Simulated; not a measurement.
# Mn4P4Li4, PBE: a self-consistent calculation at fixed positions

Program: an electronic-structure code (development build), plane waves with its own PAW datasets. The cell is strained, with displaced atoms. It was generated, and needn't be a real material.

## Input

Lengths are in Å, energies in eV and positions fractional. Keys for the starting density, mixing and convergence are left out.

```yaml
crystal:
  lattice:
    - [8.365892, 0.270202, -0.011947]
    - [0.135101, 3.939896, -0.109222]
    - [-0.00861, -0.157424, 5.837288]
  atoms:
    - { symbol: Mn, position: [0.019393, 0.004028, 0.984855] }
    - { symbol: Mn, position: [0.500605, 0.085745, 0.006346] }
    - { symbol: Mn, position: [0.238633, 0.532942, 0.980472] }
    - { symbol: Mn, position: [0.717964, 0.512315, 0.018545] }
    - { symbol: P, position: [0.005939, 0.462617, 0.763465] }
    - { symbol: P, position: [0.504102, 0.493092, 0.771087] }
    - { symbol: P, position: [0.243192, 0.006423, 0.241444] }
    - { symbol: P, position: [0.765791, 0.993022, 0.220516] }
    - { symbol: Li, position: [0.986582, 0.014478, 0.466581] }
    - { symbol: Li, position: [0.49993, 0.989399, 0.48778] }
    - { symbol: Li, position: [0.252256, 0.475165, 0.509562] }
    - { symbol: Li, position: [0.756904, 0.421746, 0.534407] }
kpoints:
  mp_grid: { grid: [2, 5, 3], shift: [0.5, 0.0, 0.5] }
magnetization:
  spin_polarized: false
scf:
  occupations: { method: fermi_dirac }
  lower_state_search: "off"
hamiltonian:
  pseudopotentials: { kind: paw }
  xc: pbe
basis:
  ecutwfc: 420
```

## Result

- Free energy: -19439.2960 eV per cell, -1619.9413 eV per atom (its zero depends on the PAW datasets)
- Energy extrapolated to zero smearing: -19439.0600 eV per cell
- Valence electrons: 92
- k-points at the start of the run: 15
- Spin: not polarised

Electrons near each atom are the smooth valence density's integral over a sphere (radii in Å: Mn 1.40, P 1.39, Li 1.40). The spheres may overlap, only waves up to 11 Å⁻¹ are summed, and the values aren't ionic charges.

| Atom | Electrons |
|---|---|
| Mn 1 | 14.60 |
| Mn 2 | 14.56 |
| Mn 3 | 14.55 |
| Mn 4 | 14.64 |
| P 5 | 4.71 |
| P 6 | 4.82 |
| P 7 | 4.63 |
| P 8 | 4.72 |
| Li 9 | 2.96 |
| Li 10 | 2.74 |
| Li 11 | 2.87 |
| Li 12 | 2.86 |

Long-wave Fourier components of the smooth valence density, as its integral over the cell times exp(-iG·r), in electrons:

| h k l | d, Å | Re | Im |
|---|---|---|---|
| 1 0 0 | 8.352 | -1.23 | -1.78 |
| 0 0 1 | 5.831 | 45.4 | 0.82 |
| 1 0 -1 | 4.781 | -4.76 | -2.79 |
| 1 0 1 | 4.781 | 0.92 | -0.04 |
| 2 0 0 | 4.176 | 0.78 | -9.05 |
| 0 1 0 | 3.929 | -1.08 | -5.30 |
| 1 1 0 | 3.650 | 5.41 | 3.84 |
| 1 -1 0 | 3.468 | 1.49 | -5.68 |
| 2 0 -1 | 3.395 | 0.25 | -17.5 |
| 2 0 1 | 3.395 | 1.29 | -1.02 |
| 0 1 -1 | 3.344 | -1.86 | 7.49 |
| 0 1 1 | 3.179 | -0.99 | -9.77 |
| 1 1 -1 | 3.167 | 5.39 | 2.97 |
| 1 -1 1 | 3.046 | -0.38 | -7.03 |

This state isn't known to be the ground state.
